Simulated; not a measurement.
# Cl12Sb2Na2, PBE: a self-consistent calculation at fixed positions

Program: an electronic-structure code (development build), plane waves with its own PAW datasets. The cell is strained, with displaced atoms. It was generated, and needn't be a real material.

## Input

Lengths are in Å, energies in eV and positions fractional. Keys for the starting density, mixing and convergence are left out.

```yaml
crystal:
  lattice:
    - [6.308957, 0.018092, 0.156412]
    - [0.018092, 6.202608, -0.070415]
    - [0.262203, -0.118041, 10.68831]
  atoms:
    - { symbol: Cl, position: [0.202205, 0.318265, 0.149388] }
    - { symbol: Cl, position: [0.644126, 0.204447, 0.664972] }
    - { symbol: Cl, position: [0.793165, 0.658969, 0.163861] }
    - { symbol: Cl, position: [0.376422, 0.786411, 0.650086] }
    - { symbol: Cl, position: [0.763714, 0.650778, 0.836092] }
    - { symbol: Cl, position: [0.359253, 0.778075, 0.340984] }
    - { symbol: Cl, position: [0.215179, 0.371201, 0.843571] }
    - { symbol: Cl, position: [0.652892, 0.205019, 0.34884] }
    - { symbol: Sb, position: [0.013096, 0.51059, 0.001247] }
    - { symbol: Sb, position: [0.514457, 0.997429, 0.499999] }
    - { symbol: Na, position: [0.991653, 0.014214, 0.254824] }
    - { symbol: Na, position: [0.994691, 0.982587, 0.742769] }
    - { symbol: Cl, position: [0.789284, 0.20356, 0.997853] }
    - { symbol: Cl, position: [0.788263, 0.782572, 0.505067] }
    - { symbol: Cl, position: [0.212841, 0.797738, 0.006428] }
    - { symbol: Cl, position: [0.186722, 0.216802, 0.493828] }
kpoints:
  mp_grid: { grid: [3, 3, 2], shift: [0.0, 0.5, 0.5] }
magnetization:
  spin_polarized: false
scf:
  occupations: { method: fermi_dirac }
  lower_state_search: "off"
hamiltonian:
  pseudopotentials: { kind: paw }
  xc: pbe
basis:
  ecutwfc: 420
```

## Result

- Free energy: -28909.2384 eV per cell, -1806.8274 eV per atom (its zero depends on the PAW datasets)
- Energy extrapolated to zero smearing: -28909.2383 eV per cell
- Valence electrons: 132
- k-points at the start of the run: 9
- Spin: not polarised

Electrons near each atom are the smooth valence density's integral over a sphere (radii in Å: Cl 1.28, Sb 1.40, Na 1.40). The spheres may overlap, only waves up to 11 Å⁻¹ are summed, and the values aren't ionic charges.

| Atom | Electrons |
|---|---|
| Cl 1 | 6.27 |
| Cl 2 | 6.26 |
| Cl 3 | 6.25 |
| Cl 4 | 6.32 |
| Cl 5 | 6.18 |
| Cl 6 | 6.23 |
| Cl 7 | 6.32 |
| Cl 8 | 6.32 |
| Sb 9 | 13.48 |
| Sb 10 | 13.60 |
| Na 11 | 8.29 |
| Na 12 | 8.20 |
| Cl 13 | 6.23 |
| Cl 14 | 6.37 |
| Cl 15 | 6.33 |
| Cl 16 | 6.20 |

Long-wave Fourier components of the smooth valence density, as its integral over the cell times exp(-iG·r), in electrons:

| h k l | d, Å | Re | Im |
|---|---|---|---|
| 0 0 1 | 10.677 | -0.95 | -0.06 |
| 1 0 0 | 6.303 | 12.7 | 2.09 |
| 0 1 0 | 6.201 | 14.4 | 1.53 |
| 1 0 1 | 5.549 | 32.5 | -5.13 |
| 0 1 -1 | 5.416 | -31.9 | 0.99 |
| 0 0 2 | 5.338 | 13.2 | -0.64 |
| 1 0 -1 | 5.314 | 34.3 | -1.05 |
| 0 1 1 | 5.311 | -35.2 | -1.51 |
| 1 1 0 | 4.435 | -12.3 | 1.49 |
| 1 -1 0 | 4.406 | -10.2 | 4.93 |
| 1 0 2 | 4.177 | -6.61 | -3.20 |
| 1 -1 1 | 4.147 | -1.05 | -2.07 |
| 1 1 1 | 4.123 | -0.82 | 1.30 |
| 0 1 -2 | 4.092 | -7.99 | 1.50 |

This state isn't known to be the ground state.
